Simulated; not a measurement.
# CrN2Cl2, a composed functional: a self-consistent calculation at fixed positions

Program: an electronic-structure code (development build), plane waves with its own PAW datasets. The cell is a known structure type with other elements put in, at an estimated volume. It was generated, and needn't be a real material.

## Input

Lengths are in Å, energies in eV and positions fractional. Keys for the starting density, mixing and convergence are left out.

```yaml
crystal:
  lattice:
    - [-3.741041, 0.0, 0.0]
    - [0.0, -3.915931, 3.863605]
    - [0.0, 3.915931, 3.863605]
  atoms:
    - { symbol: Cr, position: [0.0, 0.0, 0.0], spin: 3.0 }
    - { symbol: "N", position: [0.0, 0.75, 0.25] }
    - { symbol: "N", position: [0.0, 0.25, 0.75] }
    - { symbol: Cl, position: [0.5, 0.226, 0.226] }
    - { symbol: Cl, position: [0.5, 0.774, 0.774] }
kpoints:
  mp_grid: { grid: [3, 2, 2], shift: [0, 0, 0] }
magnetization:
  spin_polarized: true
scf:
  occupations: { method: fermi_dirac, width: 0.0394 }
hamiltonian:
  pseudopotentials: { kind: paw }
  xc:
    exchange: pbe
    correlation: pbe
    exx: { coeff: 0.437, omega: 0.157 }
basis:
  ecutwfc: 420
```

## Result

The hybrid ran on the mesh above. Its free energy and density were then corrected to a 5×3×3 mesh, by adding the change that a PBE run showed between the two meshes.

- Free energy: -6301.4194 eV per cell, -1260.2839 eV per atom (its zero depends on the PAW datasets)
- Valence electrons: 38
- k-points at the start of the run: 6
- Spin: collinear
- Total spin moment of the cell: about -2.0 μB

Electrons near each atom are the smooth valence density's integral over a sphere (radii in Å: Cr 1.40, N 1.02, Cl 1.28). The spheres may overlap, only waves up to 11 Å⁻¹ are summed, and the values aren't ionic charges. The spin moments are the program's own, from other spheres that don't overlap.

| Atom | Electrons | Spin moment, μB |
|---|---|---|
| Cr 1 | 13.24 | 2.73 |
| N 2 | 4.23 | -1.92 |
| N 3 | 4.23 | -1.92 |
| Cl 4 | 6.21 | -0.12 |
| Cl 5 | 6.21 | -0.12 |

Long-wave Fourier components of the smooth valence density, as its integral over the cell times exp(-iG·r), in electrons:

| h k l | d, Å | Re | Im |
|---|---|---|---|
| 0 0 1 | 5.501 | 13.7 | 0.00 |
| 0 1 0 | 5.501 | 13.7 | 0.00 |
| 0 1 -1 | 3.916 | 12.3 | 0.00 |
| 0 1 1 | 3.864 | 9.24 | 0.00 |
| 1 0 0 | 3.741 | 8.70 | 0.00 |
| 1 0 1 | 3.093 | 8.30 | 0.00 |
| 1 0 -1 | 3.093 | 8.30 | 0.00 |
| 1 1 0 | 3.093 | 8.30 | 0.00 |
| 1 -1 0 | 3.093 | 8.30 | 0.00 |
| 0 0 2 | 2.750 | -2.90 | 0.00 |
| 0 2 0 | 2.750 | -2.90 | 0.00 |
| 1 1 -1 | 2.705 | -3.09 | 0.00 |
| 1 -1 1 | 2.705 | -3.09 | 0.00 |
| 1 1 1 | 2.688 | 20.1 | 0.00 |

This state isn't known to be the ground state.
